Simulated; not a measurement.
# EuNSn4Si2, r2SCAN: a self-consistent calculation at fixed positions

Program: an electronic-structure code (development build), plane waves with its own PAW datasets. The cell is a known structure type with other elements put in, then strained and with its atoms displaced. It was generated, and needn't be a real material.

## Input

Lengths are in Å, energies in eV and positions fractional. Keys for the starting density, mixing and convergence are left out.

```yaml
crystal:
  lattice:
    - [4.733392, 0.060479, 0.055707]
    - [0.060479, 4.592487, 0.013155]
    - [0.110573, 0.026112, 9.208092]
  atoms:
    - { symbol: Eu, position: [0.956335, 0.978929, 0.43204] }
    - { symbol: "N", position: [0.006468, 0.976408, 0.009791] }
    - { symbol: Sn, position: [0.01123, 0.4365, 0.163332] }
    - { symbol: Sn, position: [0.519654, 0.958624, 0.146279] }
    - { symbol: Sn, position: [0.975167, 0.512378, 0.841091] }
    - { symbol: Sn, position: [0.490921, 0.039193, 0.834083] }
    - { symbol: Si, position: [0.48519, 0.508807, 0.365386] }
    - { symbol: Si, position: [0.46833, 0.500619, 0.660625] }
kpoints:
  mp_grid: { grid: [4, 4, 2], shift: [0.0, 0.0, 0.0] }
magnetization:
  spin_polarized: false
scf:
  occupations: { method: fermi_dirac }
  lower_state_search: standard
hamiltonian:
  pseudopotentials: { kind: paw }
  xc: r2scan
basis:
  ecutwfc: 500
```

## Result

- Free energy: -34585.9003 eV per cell, -4323.2375 eV per atom (its zero depends on the PAW datasets)
- Energy extrapolated to zero smearing: -34585.7783 eV per cell
- Valence electrons: 86
- k-points at the start of the run: 20
- Spin: not polarised

Electrons near each atom are the smooth valence density's integral over a sphere (radii in Å: Eu 1.40, N 1.02, Sn 1.40, Si 1.40). The spheres may overlap, only waves up to 11 Å⁻¹ are summed, and the values aren't ionic charges.

| Atom | Electrons |
|---|---|
| Eu 1 | 14.66 |
| N 2 | 4.45 |
| Sn 3 | 12.17 |
| Sn 4 | 12.16 |
| Sn 5 | 12.14 |
| Sn 6 | 12.19 |
| Si 7 | 3.04 |
| Si 8 | 3.05 |

Long-wave Fourier components of the smooth valence density, as its integral over the cell times exp(-iG·r), in electrons:

| h k l | d, Å | Re | Im |
|---|---|---|---|
| 0 0 1 | 9.206 | 14.6 | -5.78 |
| 1 0 0 | 4.731 | 11.9 | 4.29 |
| 0 0 2 | 4.603 | -6.22 | 8.68 |
| 0 1 0 | 4.591 | 12.3 | -0.75 |
| 1 0 1 | 4.249 | -3.44 | -8.19 |
| 1 0 -1 | 4.168 | -5.68 | 4.41 |
| 0 1 1 | 4.117 | -2.82 | -7.41 |
| 0 1 -1 | 4.100 | -4.65 | 2.99 |
| 1 0 2 | 3.339 | 7.32 | 9.45 |
| 1 1 0 | 3.338 | -18.8 | 1.75 |
| 1 0 -2 | 3.261 | 12.4 | -6.35 |
| 0 1 2 | 3.259 | 11.3 | 8.79 |
| 1 -1 0 | 3.253 | -16.4 | 3.80 |
| 0 1 -2 | 3.242 | 12.5 | -2.40 |

This state isn't known to be the ground state.
